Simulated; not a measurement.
# N2P2Zr5, a composed functional: a self-consistent calculation at fixed positions

Program: an electronic-structure code (development build), plane waves with its own PAW datasets. The cell is a crystal's, with a point defect. It was generated, and needn't be a real material.

## Input

Lengths are in Å, energies in eV and positions fractional. Keys for the starting density, mixing and convergence are left out.

```yaml
crystal:
  lattice:
    - [-0.001352, 5.677272, -1.0e-05]
    - [5.687874, -0.001352, 0.018099]
    - [2.829643, 2.837967, -4.245312]
  atoms:
    - { symbol: "N", position: [0.998427, 0.024874, 0.990771] }
    - { symbol: "N", position: [0.492412, 0.479392, 0.013828] }
    - { symbol: P, position: [0.752768, 0.272209, 0.485838] }
    - { symbol: P, position: [0.241508, 0.740059, 0.493527] }
    - { symbol: Zr, position: [0.68678, 0.193838, 0.975866] }
    - { symbol: Zr, position: [0.320031, 0.806303, 0.001971] }
    - { symbol: Zr, position: [0.831108, 0.698094, 0.983835] }
    - { symbol: Zr, position: [0.23828, 0.225701, 0.502701] }
    - { symbol: Zr, position: [0.729542, 0.753286, 0.523415] }
kpoints:
  mp_grid: { grid: [4, 4, 4], shift: [0.0, 0.0, 0.5] }
magnetization:
  spin_polarized: false
scf:
  occupations: { method: gaussian, width: 0.0806 }
  lower_state_search: "off"
hamiltonian:
  pseudopotentials: { kind: paw }
  xc:
    exchange: { pbe: { weight: 1.0, kappa: 0.68, mu: 0.2154 } }
    correlation: lda
basis:
  ecutwfc: 420
```

## Result

- Free energy: -23440.8097 eV per cell, -2604.5344 eV per atom (its zero depends on the PAW datasets)
- Energy extrapolated to zero smearing: -23440.7984 eV per cell
- Valence electrons: 80
- k-points at the start of the run: 32
- Spin: not polarised

Electrons near each atom are the smooth valence density's integral over a sphere (radii in Å: N 1.02, P 1.39, Zr 1.40). The spheres may overlap, only waves up to 11 Å⁻¹ are summed, and the values aren't ionic charges.

| Atom | Electrons |
|---|---|
| N 1 | 5.19 |
| N 2 | 5.30 |
| P 3 | 4.92 |
| P 4 | 4.92 |
| Zr 5 | 10.83 |
| Zr 6 | 10.66 |
| Zr 7 | 10.73 |
| Zr 8 | 10.55 |
| Zr 9 | 10.45 |

Long-wave Fourier components of the smooth valence density, as its integral over the cell times exp(-iG·r), in electrons:

| h k l | d, Å | Re | Im |
|---|---|---|---|
| 0 1 0 | 4.743 | 4.16 | 7.27 |
| 1 0 1 | 4.723 | -5.74 | 8.12 |
| 1 0 0 | 4.723 | -3.10 | 7.65 |
| 0 1 1 | 4.715 | 1.62 | 7.99 |
| 0 0 1 | 4.254 | 10.6 | 2.84 |
| 1 -1 0 | 4.019 | 7.52 | -4.97 |
| 1 1 1 | 4.017 | 20.5 | 2.22 |
| 1 -1 1 | 2.928 | -8.50 | -3.17 |
| 1 1 0 | 2.927 | 1.43 | -1.03 |
| 1 -1 -1 | 2.915 | -8.98 | -4.51 |
| 1 1 2 | 2.914 | -0.05 | 0.91 |
| 0 2 1 | 2.844 | 8.71 | -4.16 |
| 2 0 1 | 2.839 | 11.1 | 6.22 |
| 0 1 -1 | 2.545 | 1.60 | 3.05 |

This state isn't known to be the ground state.
